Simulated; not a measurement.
# Sr2Hf4, PBE: a self-consistent calculation at fixed positions

Program: an electronic-structure code (development build), plane waves with its own PAW datasets. The cell is a known structure type with other elements put in, then strained and with its atoms displaced. It was generated, and needn't be a real material.

## Input

Lengths are in Å, energies in eV and positions fractional. Keys for the starting density, mixing and convergence are left out.

```yaml
crystal:
  lattice:
    - [-2.666684, 3.976909, 4.158042]
    - [5.047926, -0.049987, -0.124615]
    - [2.585151, 3.965475, -4.19647]
  atoms:
    - { symbol: Sr, position: [0.309934, 0.055178, 0.202369] }
    - { symbol: Sr, position: [0.701601, 0.952717, 0.786398] }
    - { symbol: Hf, position: [0.262231, 0.31714, 0.599867] }
    - { symbol: Hf, position: [0.872694, 0.336684, 0.211109] }
    - { symbol: Hf, position: [0.734507, 0.673059, 0.391751] }
    - { symbol: Hf, position: [0.109257, 0.65338, 0.776955] }
kpoints:
  mp_grid: { grid: [3, 4, 3], shift: [0.0, 0.0, 0.5] }
magnetization:
  spin_polarized: false
scf:
  occupations: { method: fermi_dirac }
  lower_state_search: "off"
hamiltonian:
  pseudopotentials: { kind: paw }
  xc: pbe
basis:
  ecutwfc: 420
```

## Result

- Free energy: -69968.7094 eV per cell, -11661.4516 eV per atom (its zero depends on the PAW datasets)
- Energy extrapolated to zero smearing: -69968.5304 eV per cell
- Valence electrons: 124
- k-points at the start of the run: 19
- Spin: not polarised

Electrons near each atom are the smooth valence density's integral over a sphere (radii in Å: Sr 1.40, Hf 1.40). The spheres may overlap, only waves up to 11 Å⁻¹ are summed, and the values aren't ionic charges.

| Atom | Electrons |
|---|---|
| Sr 1 | 8.15 |
| Sr 2 | 8.16 |
| Hf 3 | 24.02 |
| Hf 4 | 24.08 |
| Hf 5 | 24.05 |
| Hf 6 | 24.08 |

Long-wave Fourier components of the smooth valence density, as its integral over the cell times exp(-iG·r), in electrons:

| h k l | d, Å | Re | Im |
|---|---|---|---|
| 0 0 1 | 5.741 | -23.0 | -0.47 |
| 1 0 0 | 5.683 | 24.5 | 2.07 |
| 1 -1 -1 | 4.397 | -28.0 | 0.68 |
| 1 -1 0 | 4.297 | -1.70 | -1.83 |
| 0 1 1 | 4.218 | -2.33 | -0.54 |
| 0 1 0 | 4.207 | -28.4 | -1.56 |
| 1 0 -1 | 4.111 | -32.6 | -0.80 |
| 1 0 1 | 3.970 | 47.8 | 4.11 |
| 2 -1 -1 | 3.026 | -23.6 | 1.91 |
| 1 -1 -2 | 3.015 | 28.6 | -1.48 |
| 2 -1 0 | 2.965 | -29.3 | -2.19 |
| 0 1 2 | 2.929 | -36.6 | -2.60 |
| 1 -1 1 | 2.920 | -39.6 | -0.28 |
| 0 1 -1 | 2.917 | 22.2 | -0.48 |

This state isn't known to be the ground state.
